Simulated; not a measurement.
# RuCs2Cl6, PBE +U: a self-consistent calculation at fixed positions

Program: an electronic-structure code (development build), plane waves with its own PAW datasets. The cell is a known structure type with other elements put in, at an estimated volume. It was generated, and needn't be a real material.

## Input

Lengths are in Å, energies in eV and positions fractional. Keys for the starting density, mixing and convergence are left out.

```yaml
crystal:
  lattice:
    - [0.0, 5.30444649, 5.30444649]
    - [5.30444649, 0.0, 5.30444649]
    - [5.30444649, 5.30444649, 0.0]
  atoms:
    - { symbol: Ru, position: [0.0, 0.0, 0.0], spin: 4.0 }
    - { symbol: Cs, position: [0.25, 0.25, 0.25] }
    - { symbol: Cs, position: [0.75, 0.75, 0.75] }
    - { symbol: Cl, position: [0.78471901, 0.21528099, 0.21528099] }
    - { symbol: Cl, position: [0.21528099, 0.78471901, 0.78471901] }
    - { symbol: Cl, position: [0.21528099, 0.78471901, 0.21528099] }
    - { symbol: Cl, position: [0.78471901, 0.21528099, 0.78471901] }
    - { symbol: Cl, position: [0.21528099, 0.21528099, 0.78471901] }
    - { symbol: Cl, position: [0.78471901, 0.78471901, 0.21528099] }
kpoints:
  mp_grid: { grid: [3, 3, 3], shift: [0.0, 0.0, 0.0] }
magnetization:
  spin_polarized: true
scf:
  occupations: { method: fermi_dirac, width: 0.0205 }
hamiltonian:
  pseudopotentials: { kind: paw }
  xc: pbe
  hubbard:
    projectors: all-electron-ortho-atomic
    sites: [{ species: Ru, l: d, u_eff: 3.4 }]
basis:
  ecutwfc: 420
```

## Result

- Free energy: -23705.9316 eV per cell, -2633.9924 eV per atom (its zero depends on the PAW datasets)
- Energy extrapolated to zero smearing: -23705.9316 eV per cell
- Valence electrons: 76
- k-points at the start of the run: 14 (the crystal's symmetry wasn't imposed)
- Spin: collinear
- Total spin moment of the cell: about 2.0 μB

Electrons near each atom are the smooth valence density's integral over a sphere (radii in Å: Ru 1.40, Cs 1.40, Cl 1.28). The spheres may overlap, only waves up to 11 Å⁻¹ are summed, and the values aren't ionic charges. The spin moments are the program's own, from other spheres that don't overlap.

| Atom | Electrons | Spin moment, μB |
|---|---|---|
| Ru 1 | 15.36 | 1.35 |
| Cs 2 | 6.67 | 0.01 |
| Cs 3 | 6.67 | 0.01 |
| Cl 4 | 6.26 | 0.03 |
| Cl 5 | 6.26 | 0.03 |
| Cl 6 | 6.26 | 0.03 |
| Cl 7 | 6.26 | 0.03 |
| Cl 8 | 6.26 | 0.03 |
| Cl 9 | 6.26 | 0.03 |

Eigenvalues of the Hubbard occupation matrices (spin up; spin down):

- Ru 1 4d: 0.55 0.55 0.99 0.99 0.99; 0.27 0.27 0.49 0.49 0.99

Long-wave Fourier components of the smooth valence density, as its integral over the cell times exp(-iG·r), in electrons:

| h k l | d, Å | Re | Im |
|---|---|---|---|
| 0 0 1 | 6.125 | 21.6 | 0.00 |
| 0 1 0 | 6.125 | 21.6 | 0.00 |
| 1 0 0 | 6.125 | 21.6 | 0.00 |
| 1 1 1 | 6.125 | 21.6 | 0.00 |
| 0 1 1 | 5.304 | 13.5 | 0.00 |
| 1 0 1 | 5.304 | 13.5 | 0.00 |
| 1 1 0 | 5.304 | 13.5 | 0.00 |
| 0 1 -1 | 3.751 | 12.3 | 0.00 |
| 1 0 -1 | 3.751 | 12.4 | 0.00 |
| 1 1 2 | 3.751 | 12.4 | 0.00 |
| 1 2 1 | 3.751 | 12.3 | 0.00 |
| 1 -1 0 | 3.751 | 12.3 | 0.00 |
| 2 1 1 | 3.751 | 12.4 | 0.00 |
| 0 1 2 | 3.199 | 8.63 | 0.00 |

This state isn't known to be the ground state.
